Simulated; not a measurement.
# Pa2O2, PBE: a self-consistent calculation at fixed positions

Program: an electronic-structure code (development build), plane waves with its own PAW datasets. The cell is a known structure type with other elements put in, at an estimated volume. It was generated, and needn't be a real material.

## Input

Lengths are in Å, energies in eV and positions fractional. Keys for the starting density, mixing and convergence are left out.

```yaml
crystal:
  lattice:
    - [1.733641, 3.002752, 0.0]
    - [-1.733641, 3.002752, 0.0]
    - [0.0, 0.0, 5.630833]
  atoms:
    - { symbol: Pa, position: [0.33333, 0.33334, 0.0] }
    - { symbol: Pa, position: [0.66666, 0.66667, 0.5] }
    - { symbol: O, position: [0.33333, 0.33334, 0.3773] }
    - { symbol: O, position: [0.66666, 0.66667, 0.8773] }
kpoints:
  mp_grid: { grid: [6, 6, 3], shift: [0.0, 0.0, 0.5] }
magnetization:
  spin_polarized: false
scf:
  occupations: { method: fermi_dirac }
  lower_state_search: "off"
hamiltonian:
  pseudopotentials: { kind: paw }
  xc: pbe
basis:
  ecutwfc: 420
```

## Result

- Free energy: -28431.9674 eV per cell, -7107.9918 eV per atom (its zero depends on the PAW datasets)
- Energy extrapolated to zero smearing: -28431.8897 eV per cell
- Valence electrons: 38
- k-points at the start of the run: 14
- Spin: not polarised

Electrons near each atom are the smooth valence density's integral over a sphere (radii in Å: Pa 1.40, O 0.95). The spheres may overlap, only waves up to 11 Å⁻¹ are summed, and the values aren't ionic charges.

| Atom | Electrons |
|---|---|
| Pa 1 | 10.34 |
| Pa 2 | 10.34 |
| O 3 | 6.05 |
| O 4 | 6.05 |

Long-wave Fourier components of the smooth valence density, as the integral over the cell of the density times exp(-iG·r), in electrons:

| h k l | d, Å | Re | Im |
|---|---|---|---|
| 0 1 0 | 3.003 | -9.08 | 0.00 |
| 1 1 0 | 3.003 | -9.08 | 0.00 |
| 1 0 0 | 3.003 | -9.08 | 0.00 |
| 0 0 2 | 2.815 | 8.62 | 8.35 |
| 0 1 1 | 2.650 | -4.88 | -1.41 |
| 0 1 -1 | 2.650 | 4.88 | -1.41 |
| 1 1 1 | 2.650 | 4.88 | 1.41 |
| 1 1 -1 | 2.650 | -4.88 | 1.41 |
| 1 0 1 | 2.650 | -4.88 | -1.41 |
| 1 0 -1 | 2.650 | 4.88 | -1.41 |
| 0 1 2 | 2.054 | -1.93 | -3.23 |
| 0 1 -2 | 2.054 | -1.93 | 3.23 |
| 1 0 2 | 2.054 | -1.93 | -3.23 |
| 1 0 -2 | 2.054 | -1.93 | 3.23 |

This state isn't known to be the ground state.
